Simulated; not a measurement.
# Al2H6, r2SCAN: a self-consistent calculation at fixed positions

Program: an electronic-structure code (development build), plane waves with its own PAW datasets. The cell is strained, with displaced atoms. It was generated, and needn't be a real material.

## Input

Lengths are in Å, energies in eV and positions fractional. Keys for the starting density, mixing and convergence are left out.

```yaml
crystal:
  lattice:
    - [4.135909, -0.01535, -0.016934]
    - [-2.081247, 3.636593, 0.022745]
    - [-2.0874, 1.231932, 3.736765]
  atoms:
    - { symbol: Al, position: [0.010725, 0.027297, 0.981515] }
    - { symbol: Al, position: [0.575985, 0.502917, 0.520967] }
    - { symbol: H, position: [0.900768, 0.767209, 0.757032] }
    - { symbol: H, position: [0.254867, 0.354552, 0.760975] }
    - { symbol: H, position: [0.632665, 0.148418, 0.756631] }
    - { symbol: H, position: [0.103412, 0.209254, 0.235047] }
    - { symbol: H, position: [0.753946, 0.570412, 0.26512] }
    - { symbol: H, position: [0.409032, 0.889249, 0.263257] }
kpoints:
  mp_grid: { grid: [5, 5, 5], shift: [0.0, 0.5, 0.5] }
magnetization:
  spin_polarized: false
scf:
  occupations: { method: fermi_dirac }
  lower_state_search: "off"
hamiltonian:
  pseudopotentials: { kind: paw }
  xc: r2scan
basis:
  ecutwfc: 500
```

## Result

- Free energy: -1175.2401 eV per cell, -146.9050 eV per atom (its zero depends on the PAW datasets)
- Energy extrapolated to zero smearing: -1175.2401 eV per cell
- Valence electrons: 12
- k-points at the start of the run: 63
- Spin: not polarised

Electrons near each atom are the smooth valence density's integral over a sphere (radii in Å: Al 1.40, H 0.66). The spheres may overlap, only waves up to 11 Å⁻¹ are summed, and the values aren't ionic charges.

| Atom | Electrons |
|---|---|
| Al 1 | 3.14 |
| Al 2 | 3.00 |
| H 3 | 0.84 |
| H 4 | 0.83 |
| H 5 | 0.89 |
| H 6 | 0.81 |
| H 7 | 0.81 |
| H 8 | 0.76 |

Long-wave Fourier components of the smooth valence density, as its integral over the cell times exp(-iG·r), in electrons:

| h k l | d, Å | Re | Im |
|---|---|---|---|
| 0 0 1 | 3.723 | 0.08 | 0.20 |
| 0 1 0 | 3.443 | 0.18 | -0.57 |
| 1 -1 -1 | 3.441 | 0.12 | 0.14 |
| 1 0 0 | 3.408 | 0.18 | 0.41 |
| 0 1 1 | 3.054 | 1.60 | -0.37 |
| 1 0 -1 | 3.019 | 1.43 | -0.50 |
| 1 -1 0 | 3.014 | 1.44 | -0.49 |
| 1 -1 -2 | 2.219 | -0.72 | 0.35 |
| 0 1 -1 | 2.205 | -0.54 | -0.21 |
| 1 0 1 | 2.199 | -0.28 | -0.08 |
| 1 -2 -1 | 2.095 | -2.26 | 0.20 |
| 1 1 0 | 2.082 | -1.34 | -0.20 |
| 2 -1 -1 | 2.068 | -1.57 | 0.15 |
| 0 1 2 | 1.909 | -0.31 | 0.14 |

This state isn't known to be the ground state.
